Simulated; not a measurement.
# Cd3Au2La3Pd, r2SCAN: a self-consistent calculation at fixed positions

Program: an electronic-structure code (development build), plane waves with its own PAW datasets. The cell is a crystal's, with a point defect. It was generated, and needn't be a real material.

## Input

Lengths are in Å, energies in eV and positions fractional. Keys for the starting density, mixing and convergence are left out.

```yaml
crystal:
  lattice:
    - [3.856163, 6.761303, -0.002508]
    - [-3.938484, 6.808831, 0.037339]
    - [-0.021079, 0.010638, 4.137723]
  atoms:
    - { symbol: Cd, position: [0.762187, 0.317147, 0.506733] }
    - { symbol: Cd, position: [0.23625, 0.978134, 0.525832] }
    - { symbol: Cd, position: [0.022649, 0.779125, 0.509234] }
    - { symbol: Au, position: [0.057127, 0.96794, 0.983308] }
    - { symbol: La, position: [0.417432, 0.587595, 0.972328] }
    - { symbol: La, position: [0.538391, 0.035787, 0.980213] }
    - { symbol: La, position: [0.029847, 0.409677, 0.974041] }
    - { symbol: Au, position: [0.674198, 0.689558, 0.527666] }
    - { symbol: Pd, position: [0.342862, 0.340618, 0.493258] }
kpoints:
  mp_grid: { grid: [3, 3, 4], shift: [0.0, 0.0, 0.0] }
magnetization:
  spin_polarized: false
scf:
  occupations: { method: fermi_dirac, width: 0.1183 }
  lower_state_search: "off"
hamiltonian:
  pseudopotentials: { kind: paw }
  xc: r2scan
basis:
  ecutwfc: 500
```

## Result

- Free energy: -76915.7325 eV per cell, -8546.1925 eV per atom (its zero depends on the PAW datasets)
- Energy extrapolated to zero smearing: -76915.6030 eV per cell
- Valence electrons: 149
- k-points at the start of the run: 19
- Spin: not polarised

Electrons near each atom are the smooth valence density's integral over a sphere (radii in Å: Cd 1.40, Au 1.40, La 1.40, Pd 1.40). The spheres may overlap, only waves up to 11 Å⁻¹ are summed, and the values aren't ionic charges.

| Atom | Electrons |
|---|---|
| Cd 1 | 18.84 |
| Cd 2 | 19.11 |
| Cd 3 | 18.92 |
| Au 4 | 18.16 |
| La 5 | 8.26 |
| La 6 | 8.21 |
| La 7 | 8.20 |
| Au 8 | 17.97 |
| Pd 9 | 17.40 |

Long-wave Fourier components of the smooth valence density, as its integral over the cell times exp(-iG·r), in electrons:

| h k l | d, Å | Re | Im |
|---|---|---|---|
| 0 1 0 | 6.794 | 9.28 | 7.30 |
| 1 1 0 | 6.785 | 17.8 | -9.50 |
| 1 0 0 | 6.723 | 12.8 | -10.9 |
| 0 0 1 | 4.138 | -43.8 | 10.5 |
| 1 2 0 | 3.933 | 14.8 | -11.1 |
| 1 -1 0 | 3.897 | 17.9 | -33.8 |
| 2 1 0 | 3.892 | 34.0 | 2.18 |
| 0 1 1 | 3.552 | 6.86 | -0.47 |
| 1 1 1 | 3.540 | 6.32 | 4.41 |
| 1 0 -1 | 3.534 | 4.02 | -6.78 |
| 1 1 -1 | 3.525 | -2.41 | 2.43 |
| 0 1 -1 | 3.516 | 13.6 | -4.93 |
| 1 0 1 | 3.514 | 4.61 | -4.57 |
| 0 2 0 | 3.397 | -3.62 | 25.8 |

This state isn't known to be the ground state.
